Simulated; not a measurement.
# Rb2Li2Co2O8, PBE +U: a self-consistent calculation at fixed positions

Program: an electronic-structure code (development build), plane waves with its own PAW datasets. The cell is a known structure type with other elements put in, at an estimated volume. It was generated, and needn't be a real material.

## Input

Lengths are in Å, energies in eV and positions fractional. Keys for the starting density, mixing and convergence are left out.

```yaml
crystal:
  lattice:
    - [5.50743075, 0.0, 0.0]
    - [-2.75371537, 4.76957804, 0.0]
    - [0.0, 0.0, 9.24234349]
  atoms:
    - { symbol: Rb, position: [0.0, 0.0, 0.0] }
    - { symbol: Rb, position: [0.0, 0.0, 0.5] }
    - { symbol: Li, position: [0.3333, 0.6667, 0.18] }
    - { symbol: Li, position: [0.6667, 0.3333, 0.68] }
    - { symbol: Co, position: [0.3333, 0.6667, 0.7925] }
    - { symbol: Co, position: [0.6667, 0.3333, 0.2925] }
    - { symbol: O, position: [0.3333, 0.6667, 0.9678] }
    - { symbol: O, position: [0.6667, 0.3333, 0.4678] }
    - { symbol: O, position: [0.3973, 0.3613, 0.2337] }
    - { symbol: O, position: [0.6387, 0.036, 0.2337] }
    - { symbol: O, position: [0.964, 0.6027, 0.2337] }
    - { symbol: O, position: [0.3613, 0.3973, 0.7337] }
    - { symbol: O, position: [0.036, 0.6387, 0.7337] }
    - { symbol: O, position: [0.6027, 0.964, 0.7337] }
  symmetry: { detect: false, time_reversal: true }
kpoints:
  mp_grid: { grid: [4, 4, 2], shift: [0.0, 0.0, 0.5] }
magnetization:
  spin_polarized: true
scf:
  occupations: { method: fermi_dirac }
  lower_state_search: "off"
hamiltonian:
  pseudopotentials: { kind: paw }
  xc: pbe
  hubbard:
    projectors: all-electron-ortho-atomic
    sites: [{ species: Co, l: d, u: 4.11, j: 0.74 }]
basis:
  ecutwfc: 420
```

## Result

- Free energy: -21726.2494 eV per cell, -1551.8750 eV per atom (its zero depends on the PAW datasets)
- Energy extrapolated to zero smearing: -21726.1239 eV per cell
- Valence electrons: 106
- k-points at the start of the run: 16
- Spin: collinear
- Total spin moment of the cell: about 2.0 μB

Electrons near each atom are the smooth valence density's integral over a sphere (radii in Å: Rb 1.40, Li 1.40, Co 1.39, O 0.95). The spheres may overlap, only waves up to 11 Å⁻¹ are summed, and the values aren't ionic charges. The spin moments are the program's own, from other spheres that don't overlap.

| Atom | Electrons | Spin moment, μB |
|---|---|---|
| Rb 1 | 7.46 | 0.00 |
| Rb 2 | 7.46 | 0.00 |
| Li 3 | 3.54 | 0.00 |
| Li 4 | 3.54 | 0.00 |
| Co 5 | 19.72 | 0.36 |
| Co 6 | 19.72 | 0.36 |
| O 7 | 5.66 | 0.10 |
| O 8 | 5.66 | 0.10 |
| O 9 | 5.62 | 0.12 |
| O 10 | 5.62 | 0.12 |
| O 11 | 5.62 | 0.12 |
| O 12 | 5.62 | 0.12 |
| O 13 | 5.62 | 0.12 |
| O 14 | 5.62 | 0.12 |

Long-wave Fourier components of the smooth valence density, as its integral over the cell times exp(-iG·r), in electrons:

| h k l | d, Å | Re | Im |
|---|---|---|---|
| 0 1 0 | 4.770 | -14.7 | 0.00 |
| 1 0 0 | 4.770 | -14.7 | 0.00 |
| 1 -1 0 | 4.770 | -14.7 | 0.00 |
| 0 0 2 | 4.621 | -37.1 | 8.87 |
| 0 1 1 | 4.239 | -26.0 | 16.5 |
| 0 1 -1 | 4.239 | 26.0 | 16.5 |
| 1 0 1 | 4.239 | 26.0 | -16.5 |
| 1 0 -1 | 4.239 | -26.0 | -16.5 |
| 1 -1 1 | 4.239 | -26.0 | 16.5 |
| 1 -1 -1 | 4.239 | 26.0 | 16.5 |
| 0 1 2 | 3.319 | 21.7 | -5.99 |
| 0 1 -2 | 3.319 | 21.7 | 5.99 |
| 1 0 2 | 3.319 | 21.7 | -5.99 |
| 1 0 -2 | 3.319 | 21.7 | 5.99 |

This state isn't known to be the ground state.
